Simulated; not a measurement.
# Rh2, PBE: a self-consistent calculation at fixed positions

Program: an electronic-structure code (development build), plane waves with its own PAW datasets. The cell is a known structure type with other elements put in, then strained and with its atoms displaced. It was generated, and needn't be a real material.

## Input

Lengths are in Å, energies in eV and positions fractional. Keys for the starting density, mixing and convergence are left out.

```yaml
crystal:
  lattice:
    - [3.082152, 0.019994, 0.033043]
    - [0.019994, 2.903039, 0.054581]
    - [0.033043, 0.054581, 3.188919]
  atoms:
    - { symbol: Rh, position: [0.496551, 0.507248, 0.512123] }
    - { symbol: Rh, position: [0.985999, 0.986454, 0.007579] }
kpoints:
  mp_grid: { grid: [6, 6, 6], shift: [0.0, 0.0, 0.5] }
magnetization:
  spin_polarized: false
scf:
  occupations: { method: fermi_dirac }
  lower_state_search: "off"
hamiltonian:
  pseudopotentials: { kind: paw }
  xc: pbe
basis:
  ecutwfc: 420
```

## Result

- Free energy: -12805.1973 eV per cell, -6402.5986 eV per atom (its zero depends on the PAW datasets)
- Energy extrapolated to zero smearing: -12805.1299 eV per cell
- Valence electrons: 34
- k-points at the start of the run: 108
- Spin: not polarised

Electrons near each atom are the smooth valence density's integral over a sphere (radii in Å: Rh 1.40). The spheres may overlap, only waves up to 11 Å⁻¹ are summed, and the values aren't ionic charges.

| Atom | Electrons |
|---|---|
| Rh 1 | 16.36 |
| Rh 2 | 16.36 |

Long-wave Fourier components of the smooth valence density, as its integral over the cell times exp(-iG·r), in electrons:

| h k l | d, Å | Re | Im |
|---|---|---|---|
| 0 0 1 | 3.187 | 0.02 | 0.32 |
| 1 0 0 | 3.081 | -0.04 | 0.73 |
| 0 1 0 | 2.901 | -0.03 | 1.36 |
| 1 0 1 | 2.239 | 15.6 | -0.11 |
| 1 0 -1 | 2.193 | 15.0 | 1.76 |
| 0 1 1 | 2.185 | 15.1 | -0.63 |
| 1 1 0 | 2.126 | 14.5 | 1.08 |
| 0 1 -1 | 2.108 | 14.3 | 1.17 |
| 1 -1 0 | 2.099 | 14.3 | 0.50 |
| 1 1 1 | 1.803 | -0.02 | 1.26 |
| 1 -1 -1 | 1.762 | 0.05 | -0.49 |
| 1 -1 1 | 1.744 | -0.01 | -0.19 |
| 1 1 -1 | 1.736 | -0.12 | 0.86 |
| 0 0 2 | 1.593 | 8.69 | -1.08 |

This state isn't known to be the ground state.
